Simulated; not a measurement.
# Mg2Ge2Ba, PBEsol: a self-consistent calculation at fixed positions

Program: an electronic-structure code (development build), plane waves with its own PAW datasets. The cell matches entry 7222655 of the Crystallography Open Database, at 1.003 times its volume per atom.

## Input

Lengths are in Å, energies in eV and positions fractional. Keys for the starting density, mixing and convergence are left out.

```yaml
crystal:
  lattice:
    - [0.0, 4.674371, 0.0]
    - [4.674371, 0.0, 0.0]
    - [2.337185, 2.337185, -5.670302]
  atoms:
    - { symbol: Mg, position: [0.75, 0.25, 0.5] }
    - { symbol: Mg, position: [0.25, 0.75, 0.5] }
    - { symbol: Ge, position: [0.386, 0.386, 0.228] }
    - { symbol: Ge, position: [0.614, 0.614, 0.772] }
    - { symbol: Ba, position: [0.0, 0.0, 0.0] }
kpoints:
  mp_grid: { grid: [4, 4, 3], shift: [0.0, 0.0, 0.0] }
magnetization:
  spin_polarized: false
scf:
  occupations: { method: gaussian, width: 0.0406 }
  lower_state_search: "off"
hamiltonian:
  pseudopotentials: { kind: paw }
  xc: pbesol
basis:
  ecutwfc: 420
```

## Result

- Free energy: -18196.2440 eV per cell, -3639.2488 eV per atom (its zero depends on the PAW datasets)
- Energy extrapolated to zero smearing: -18196.2428 eV per cell
- Valence electrons: 58
- k-points at the start of the run: 17
- Spin: not polarised

Electrons near each atom are the smooth valence density's integral over a sphere (radii in Å: Mg 1.40, Ge 1.40, Ba 1.40). The spheres may overlap, only waves up to 11 Å⁻¹ are summed, and the values aren't ionic charges.

| Atom | Electrons |
|---|---|
| Mg 1 | 8.95 |
| Mg 2 | 8.95 |
| Ge 3 | 12.96 |
| Ge 4 | 12.96 |
| Ba 5 | 7.35 |

Long-wave Fourier components of the smooth valence density, as its integral over the cell times exp(-iG·r), in electrons:

| h k l | d, Å | Re | Im |
|---|---|---|---|
| 0 0 1 | 5.670 | -7.09 | 0.00 |
| 0 1 1 | 4.322 | -11.7 | 0.00 |
| 1 0 1 | 4.322 | -11.7 | 0.00 |
| 0 1 0 | 4.322 | -11.7 | 0.00 |
| 1 0 0 | 4.322 | -11.7 | 0.00 |
| 1 1 1 | 3.305 | 9.61 | 0.00 |
| 1 -1 0 | 3.305 | 9.61 | 0.00 |
| 0 1 2 | 2.939 | 13.9 | 0.00 |
| 0 1 -1 | 2.939 | 13.9 | 0.00 |
| 1 0 2 | 2.939 | 13.9 | 0.00 |
| 1 0 -1 | 2.939 | 13.9 | 0.00 |
| 1 1 0 | 2.856 | 19.5 | 0.00 |
| 1 1 2 | 2.856 | 19.5 | 0.00 |
| 1 -1 1 | 2.856 | 19.5 | 0.00 |

This state isn't known to be the ground state.
